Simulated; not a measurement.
# Cs4In6, a composed functional: a self-consistent calculation at fixed positions

Program: an electronic-structure code (development build), plane waves with its own PAW datasets. The cell matches entry 1525490 of the Crystallography Open Database, at 0.987 times its volume per atom.

## Input

Lengths are in Å, energies in eV and positions fractional. Keys for the starting density, mixing and convergence are left out.

```yaml
crystal:
  lattice:
    - [0.0, 6.878968, 0.0]
    - [6.878968, 0.0, 0.0]
    - [3.439484, 3.439484, -8.218923]
  atoms:
    - { symbol: Cs, position: [0.25, 0.75, 0.5] }
    - { symbol: In, position: [0.9941, 0.2891, 0.0118] }
    - { symbol: In, position: [0.7109, 0.0059, 0.9882] }
    - { symbol: In, position: [0.9941, 0.6991, 0.0118] }
    - { symbol: In, position: [0.3009, 0.0059, 0.9882] }
    - { symbol: In, position: [0.1398, 0.1398, 0.7204] }
    - { symbol: In, position: [0.8602, 0.8602, 0.2796] }
    - { symbol: Cs, position: [0.388, 0.388, 0.224] }
    - { symbol: Cs, position: [0.612, 0.612, 0.776] }
    - { symbol: Cs, position: [0.75, 0.25, 0.5] }
kpoints:
  mp_grid: { grid: [3, 3, 3], shift: [0.0, 0.0, 0.5] }
magnetization:
  spin_polarized: false
scf:
  occupations: { method: fermi_dirac, width: 0.0178 }
  lower_state_search: "off"
hamiltonian:
  pseudopotentials: { kind: paw }
  xc: { exchange: { rpbe: 0.44, pbe: 0.56 }, correlation: lyp }
basis:
  ecutwfc: 420
```

## Result

- Free energy: -56271.5076 eV per cell, -5627.1508 eV per atom (its zero depends on the PAW datasets)
- Energy extrapolated to zero smearing: -56271.5076 eV per cell
- Valence electrons: 114
- k-points at the start of the run: 6
- Spin: not polarised

Electrons near each atom are the smooth valence density's integral over a sphere (radii in Å: Cs 1.40, In 1.40). The spheres may overlap, only waves up to 11 Å⁻¹ are summed, and the values aren't ionic charges.

| Atom | Electrons |
|---|---|
| Cs 1 | 6.69 |
| In 2 | 11.54 |
| In 3 | 11.54 |
| In 4 | 11.54 |
| In 5 | 11.54 |
| In 6 | 11.48 |
| In 7 | 11.48 |
| Cs 8 | 6.70 |
| Cs 9 | 6.70 |
| Cs 10 | 6.70 |

Long-wave Fourier components of the smooth valence density, as the integral over the cell of the density times exp(-iG·r), in electrons:

| h k l | d, Å | Re | Im |
|---|---|---|---|
| 0 0 1 | 8.219 | 30.7 | 0.00 |
| 0 1 0 | 6.346 | 20.6 | -1.09 |
| 0 1 1 | 6.346 | 20.6 | 1.09 |
| 1 0 0 | 6.346 | 20.6 | 1.09 |
| 1 0 1 | 6.346 | 20.6 | -1.09 |
| 1 1 1 | 4.864 | 9.19 | 0.00 |
| 1 -1 0 | 4.864 | 9.19 | 0.00 |
| 0 1 2 | 4.286 | 1.82 | 2.76 |
| 0 1 -1 | 4.286 | 1.82 | -2.76 |
| 1 0 2 | 4.286 | 1.82 | -2.76 |
| 1 0 -1 | 4.286 | 1.82 | 2.76 |
| 1 1 0 | 4.186 | -3.15 | 0.00 |
| 1 1 2 | 4.186 | -3.15 | 0.00 |
| 1 -1 1 | 4.186 | -3.15 | 0.00 |

This state isn't known to be the ground state.
